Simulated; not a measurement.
# Br4RbI2Pd, LDA with spin-orbit coupling: a self-consistent calculation at fixed positions

Program: an electronic-structure code (development build), plane waves with its own PAW datasets. The cell is a crystal's, with a point defect. It was generated, and needn't be a real material.

## Input

Lengths are in Å, energies in eV and positions fractional. Keys for the starting density, mixing and convergence are left out.

```yaml
crystal:
  lattice:
    - [-4.275391, 4.200945, 4.458864]
    - [4.217447, -4.274015, 4.472962]
    - [4.233768, 4.232392, -4.52697]
  atoms:
    - { symbol: Br, position: [0.215777, 0.207415, 0.407088] }
    - { symbol: Br, position: [0.225908, 0.803517, 0.003062] }
    - { symbol: Br, position: [0.811815, 0.801585, 0.582214] }
    - { symbol: Br, position: [0.809883, 0.2128, 0.015727] }
    - { symbol: Rb, position: [0.244261, 0.75772, 0.50738] }
    - { symbol: I, position: [0.325983, 0.338184, 0.987395] }
    - { symbol: I, position: [0.64629, 0.632842, 0.983978] }
    - { symbol: Pd, position: [0.011951, 0.992838, 0.006896] }
kpoints:
  mp_grid: { grid: [3, 3, 3], shift: [0.5, 0.5, 0.0] }
magnetization:
  noncollinear: true
  spin_orbit: true
scf:
  occupations: { method: fermi_dirac }
hamiltonian:
  pseudopotentials: { kind: paw_fr }
  xc: lda
total_charge: -1
basis:
  ecutwfc: 420
```

## Result

- Free energy: -35513.5080 eV per cell, -4439.1885 eV per atom (its zero depends on the PAW datasets)
- Energy extrapolated to zero smearing: -35513.4992 eV per cell
- Valence electrons: 90
- k-points at the start of the run: 14
- Spin: spinor wavefunctions, with every site's spin moment under 0.01 μB

Electrons near each atom are the smooth valence density's integral over a sphere (radii in Å: Br 1.40, Rb 1.40, I 1.40, Pd 1.40). The spheres may overlap, only waves up to 11 Å⁻¹ are summed, and the values aren't ionic charges.

| Atom | Electrons |
|---|---|
| Br 1 | 6.11 |
| Br 2 | 6.09 |
| Br 3 | 6.05 |
| Br 4 | 6.04 |
| Rb 5 | 7.42 |
| I 6 | 15.06 |
| I 7 | 15.06 |
| Pd 8 | 17.35 |

Long-wave Fourier components of the smooth valence density, as its integral over the cell times exp(-iG·r), in electrons:

| h k l | d, Å | Re | Im |
|---|---|---|---|
| 0 1 -1 | 6.182 | 5.01 | -5.82 |
| 1 0 -1 | 6.178 | 5.24 | 6.05 |
| 0 1 0 | 6.099 | 5.23 | 5.83 |
| 1 0 0 | 6.082 | 6.85 | -10.1 |
| 1 -1 0 | 5.999 | 39.6 | -2.69 |
| 0 0 1 | 5.939 | 39.5 | 1.27 |
| 1 1 -1 | 4.465 | 17.6 | -3.22 |
| 1 -1 -1 | 4.225 | 29.4 | -1.96 |
| 1 -1 1 | 4.216 | 29.8 | 1.19 |
| 1 1 -2 | 3.605 | 10.3 | 2.02 |
| 0 2 -1 | 3.586 | 12.6 | 0.48 |
| 2 0 -1 | 3.578 | 8.56 | -2.07 |
| 1 1 0 | 3.534 | 11.1 | -2.37 |
| 1 -2 1 | 3.498 | -5.62 | -7.13 |

This state isn't known to be the ground state.
